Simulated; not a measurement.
# RbBr, r2SCAN with spin-orbit coupling: a self-consistent calculation at fixed positions

Program: an electronic-structure code (development build), plane waves with its own PAW datasets. The cell is strained, with displaced atoms. It was generated, and needn't be a real material.

## Input

Lengths are in Å, energies in eV and positions fractional. Keys for the starting density, mixing and convergence are left out.

```yaml
crystal:
  lattice:
    - [0.000137, 3.558489, 3.581161]
    - [3.472157, 0.043656, 3.537642]
    - [3.454455, 3.497268, 0.061358]
  atoms:
    - { symbol: Rb, position: [0.988937, 0.013918, 0.985163] }
    - { symbol: Br, position: [0.468622, 0.468304, 0.472315] }
kpoints:
  mp_grid: { grid: [5, 5, 5], shift: [0.5, 0.0, 0.0] }
magnetization:
  noncollinear: true
  spin_orbit: true
scf:
  occupations: { method: fermi_dirac }
hamiltonian:
  pseudopotentials: { kind: paw_fr }
  xc: r2scan
basis:
  ecutwfc: 500
```

## Result

- Free energy: -6067.3007 eV per cell, -3033.6504 eV per atom (its zero depends on the PAW datasets)
- Energy extrapolated to zero smearing: -6067.3007 eV per cell
- Valence electrons: 16
- k-points at the start of the run: 63
- Spin: spinor wavefunctions, with every site's spin moment under 0.01 μB

Electrons near each atom are the smooth valence density's integral over a sphere (radii in Å: Rb 1.40, Br 1.40). The spheres may overlap, only waves up to 11 Å⁻¹ are summed, and the values aren't ionic charges.

| Atom | Electrons |
|---|---|
| Rb 1 | 7.46 |
| Br 2 | 6.12 |

Long-wave Fourier components of the smooth valence density, as its integral over the cell times exp(-iG·r), in electrons:

| h k l | d, Å | Re | Im |
|---|---|---|---|
| 1 1 1 | 4.080 | 1.87 | -2.01 |
| 1 0 0 | 4.080 | 1.24 | -0.49 |
| 0 1 0 | 4.014 | 1.24 | -1.37 |
| 0 0 1 | 3.987 | 1.22 | -0.24 |
| 1 1 0 | 3.527 | 8.51 | 1.39 |
| 1 0 1 | 3.505 | 8.43 | 2.18 |
| 0 1 1 | 3.463 | 8.37 | 1.39 |
| 2 1 1 | 2.524 | 4.54 | 1.79 |
| 1 2 1 | 2.478 | 4.39 | 1.22 |
| 1 -1 0 | 2.470 | 4.83 | 0.48 |
| 1 0 -1 | 2.465 | 4.84 | -0.03 |
| 1 1 2 | 2.457 | 4.30 | 1.71 |
| 0 1 -1 | 2.450 | 4.73 | -0.50 |
| 2 2 1 | 2.142 | 1.68 | -0.72 |

This state isn't known to be the ground state.
